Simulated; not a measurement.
# N5La3V2, a composed functional: a self-consistent calculation at fixed positions

Program: an electronic-structure code (development build), plane waves with its own PAW datasets. The cell is a crystal's, with a point defect. It was generated, and needn't be a real material.

## Input

Lengths are in Å, energies in eV and positions fractional. Keys for the starting density, mixing and convergence are left out.

```yaml
crystal:
  lattice:
    - [-0.086123, 4.101126, 0.01876]
    - [3.96098, -0.086123, -0.070661]
    - [2.120323, 1.958945, -10.386849]
  atoms:
    - { symbol: "N", position: [0.919658, 0.447896, 0.170019] }
    - { symbol: "N", position: [0.42832, 0.961452, 0.166967] }
    - { symbol: "N", position: [0.079249, 0.565394, 0.81427] }
    - { symbol: La, position: [0.039936, 0.019543, 0.993465] }
    - { symbol: V, position: [0.336186, 0.375498, 0.21293], spin: 2.0 }
    - { symbol: V, position: [0.586616, 0.621554, 0.806193], spin: 2.0 }
    - { symbol: "N", position: [0.280736, 0.302431, 0.389314] }
    - { symbol: "N", position: [0.707073, 0.695995, 0.601209] }
    - { symbol: La, position: [0.791928, 0.862068, 0.373033] }
    - { symbol: La, position: [0.172179, 0.166205, 0.625095] }
kpoints:
  mp_grid: { grid: [5, 5, 2], shift: [0.5, 0.5, 0.0] }
magnetization:
  spin_polarized: true
scf:
  occupations: { method: cold, width: 0.0273 }
hamiltonian:
  pseudopotentials: { kind: paw }
  xc:
    exchange: { pbe: { weight: 1.0, kappa: 0.891, mu: 0.2395 } }
    correlation: { pbesol: 1.0 }
basis:
  ecutwfc: 420
```

## Result

- Free energy: -26639.3784 eV per cell, -2663.9378 eV per atom (its zero depends on the PAW datasets)
- Energy extrapolated to zero smearing: -26639.3785 eV per cell
- Valence electrons: 84
- k-points at the start of the run: 26
- Spin: collinear
- Total spin moment of the cell: about 2.4 μB

Electrons near each atom are the smooth valence density's integral over a sphere (radii in Å: N 1.02, La 1.40, V 1.40). The spheres may overlap, only waves up to 11 Å⁻¹ are summed, and the values aren't ionic charges. The spin moments are the program's own, from other spheres that don't overlap.

| Atom | Electrons | Spin moment, μB |
|---|---|---|
| N 1 | 4.80 | 0.01 |
| N 2 | 4.81 | 0.01 |
| N 3 | 4.79 | -0.13 |
| La 4 | 8.21 | 0.07 |
| V 5 | 13.23 | 0.04 |
| V 6 | 12.23 | 1.30 |
| N 7 | 4.87 | 0.00 |
| N 8 | 4.73 | -0.03 |
| La 9 | 8.25 | 0.01 |
| La 10 | 8.21 | 0.03 |

Long-wave Fourier components of the smooth valence density, as its integral over the cell times exp(-iG·r), in electrons:

| h k l | d, Å | Re | Im |
|---|---|---|---|
| 0 0 1 | 10.356 | 2.15 | -4.31 |
| 0 0 2 | 5.178 | -16.4 | -1.55 |
| 1 0 0 | 4.027 | -1.63 | -6.09 |
| 1 0 1 | 4.014 | -6.58 | -1.52 |
| 0 1 1 | 3.912 | -15.0 | -2.98 |
| 0 1 0 | 3.861 | -7.72 | -0.12 |
| 1 0 -1 | 3.537 | 9.37 | -3.60 |
| 1 0 2 | 3.512 | 5.16 | 2.71 |
| 0 1 2 | 3.486 | 8.20 | -3.13 |
| 0 0 3 | 3.452 | -9.82 | 2.47 |
| 0 1 -1 | 3.382 | 10.4 | 4.23 |
| 1 0 -2 | 2.925 | 15.5 | 4.04 |
| 0 1 3 | 2.913 | 23.8 | -4.01 |
| 1 -1 0 | 2.909 | 23.6 | 3.96 |

This state isn't known to be the ground state.
